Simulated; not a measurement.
# Hg2Ti2, HSE06: a self-consistent calculation at fixed positions

Program: an electronic-structure code (development build), plane waves with its own PAW datasets. The cell is a known structure type with other elements put in, at an estimated volume. It was generated, and needn't be a real material.

## Input

Lengths are in Å, energies in eV and positions fractional. Keys for the starting density, mixing and convergence are left out.

```yaml
crystal:
  lattice:
    - [0.0, 4.13398799, 0.0]
    - [4.13398799, 0.0, 0.0]
    - [2.06699349, 2.06699349, -4.87760137]
  atoms:
    - { symbol: Hg, position: [0.105, 0.105, 0.79] }
    - { symbol: Hg, position: [0.895, 0.895, 0.21] }
    - { symbol: Ti, position: [0.355, 0.355, 0.29], spin: 1.0 }
    - { symbol: Ti, position: [0.645, 0.645, 0.71], spin: -1.0 }
kpoints:
  mp_grid: { grid: [5, 5, 4], shift: [0, 0, 0] }
magnetization:
  spin_polarized: true
scf:
  occupations: { method: fermi_dirac, width: 0.0117 }
hamiltonian:
  pseudopotentials: { kind: paw }
  xc: hse06
basis:
  ecutwfc: 420
```

## Result

- Free energy: -32624.6419 eV per cell, -8156.1605 eV per atom (its zero depends on the PAW datasets)
- Energy extrapolated to zero smearing: -32624.6418 eV per cell
- Valence electrons: 64
- k-points at the start of the run: 33
- Spin: collinear
- Total spin moment of the cell: about -0.2 μB

Electrons near each atom are the smooth valence density's integral over a sphere (radii in Å: Hg 1.40, Ti 1.40). The spheres may overlap, only waves up to 11 Å⁻¹ are summed, and the values aren't ionic charges. The spin moments are the program's own, from other spheres that don't overlap.

| Atom | Electrons | Spin moment, μB |
|---|---|---|
| Hg 1 | 19.55 | 0.03 |
| Hg 2 | 19.54 | -0.02 |
| Ti 3 | 10.75 | 1.19 |
| Ti 4 | 10.75 | -1.31 |

Long-wave Fourier components of the smooth valence density, as its integral over the cell times exp(-iG·r), in electrons:

| h k l | d, Å | Re | Im |
|---|---|---|---|
| 0 0 1 | 4.878 | 3.36 | 0.00 |
| 0 1 0 | 3.806 | 12.8 | 0.00 |
| 0 1 1 | 3.806 | 12.8 | 0.05 |
| 1 0 0 | 3.806 | 12.8 | 0.01 |
| 1 0 1 | 3.806 | 12.8 | -0.01 |
| 1 1 1 | 2.923 | 38.6 | -0.03 |
| 1 -1 0 | 2.923 | 38.6 | 0.03 |
| 0 1 -1 | 2.556 | 3.00 | 0.05 |
| 1 0 -1 | 2.556 | 2.98 | 0.00 |
| 0 1 2 | 2.556 | 2.99 | 0.01 |
| 1 0 2 | 2.556 | 2.98 | -0.01 |
| 1 1 0 | 2.507 | 2.08 | -0.04 |
| 1 1 2 | 2.507 | 2.08 | -0.01 |
| 1 -1 1 | 2.507 | 2.08 | 0.03 |

This state isn't known to be the ground state.
